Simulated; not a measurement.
# P4Cd2Si2, BLYP: a self-consistent calculation at fixed positions

Program: an electronic-structure code (development build), plane waves with its own PAW datasets. The cell is a known structure type with other elements put in, at an estimated volume, with no exact symmetry. It was generated, and needn't be a real material.

## Input

Lengths are in Å, energies in eV and positions fractional. Keys for the starting density, mixing and convergence are left out.

```yaml
crystal:
  lattice:
    - [0.0056904, 5.84100156, 0.01670148]
    - [5.8002033, 0.0056904, -0.01554411]
    - [2.91666197, 2.90861062, -5.1387901]
  atoms:
    - { symbol: P, position: [0.356549, 0.345231, 0.755006] }
    - { symbol: P, position: [0.592523, 0.139261, 0.243978] }
    - { symbol: P, position: [0.892395, 0.812487, 0.75791] }
    - { symbol: P, position: [0.153334, 0.64223, 0.24568] }
    - { symbol: Cd, position: [0.509598, 0.49279, 0.022611] }
    - { symbol: Cd, position: [0.230965, 0.723818, 0.501281] }
    - { symbol: Si, position: [0.993534, 0.028685, 0.961629] }
    - { symbol: Si, position: [0.751238, 0.216133, 0.531555] }
kpoints:
  mp_grid: { grid: [4, 4, 4], shift: [0.5, 0.5, 0.5] }
magnetization:
  spin_polarized: false
scf:
  occupations: { method: gaussian, width: 0.0663 }
  lower_state_search: "off"
hamiltonian:
  pseudopotentials: { kind: paw }
  xc: blyp
basis:
  ecutwfc: 420
```

## Result

- Free energy: -20854.0373 eV per cell, -2606.7547 eV per atom (its zero depends on the PAW datasets)
- Energy extrapolated to zero smearing: -20854.0373 eV per cell
- Valence electrons: 68
- k-points at the start of the run: 32
- Spin: not polarised

Electrons near each atom are the smooth valence density's integral over a sphere (radii in Å: P 1.39, Cd 1.40, Si 1.40). The spheres may overlap, only waves up to 11 Å⁻¹ are summed, and the values aren't ionic charges.

| Atom | Electrons |
|---|---|
| P 1 | 4.65 |
| P 2 | 4.78 |
| P 3 | 4.89 |
| P 4 | 4.76 |
| Cd 5 | 19.35 |
| Cd 6 | 19.41 |
| Si 7 | 3.22 |
| Si 8 | 2.99 |

Long-wave Fourier components of the smooth valence density, as its integral over the cell times exp(-iG·r), in electrons:

| h k l | d, Å | Re | Im |
|---|---|---|---|
| 0 0 1 | 5.139 | 0.33 | -1.30 |
| 1 0 0 | 5.091 | -12.9 | -14.9 |
| 1 0 1 | 5.066 | -17.1 | 20.1 |
| 0 1 1 | 5.063 | -12.2 | -13.2 |
| 0 1 0 | 5.040 | -17.5 | 13.6 |
| 1 1 1 | 4.120 | 0.46 | -8.41 |
| 1 -1 0 | 4.112 | -0.28 | -2.38 |
| 1 -1 -1 | 3.223 | 30.0 | -8.24 |
| 1 1 0 | 3.215 | 29.1 | 11.9 |
| 1 1 2 | 3.214 | 30.1 | -8.42 |
| 1 -1 1 | 3.198 | 30.5 | 3.74 |
| 1 0 -1 | 2.963 | -13.7 | 10.3 |
| 0 1 2 | 2.957 | -14.0 | 15.5 |
| 1 0 2 | 2.948 | -9.79 | -6.51 |

This state isn't known to be the ground state.
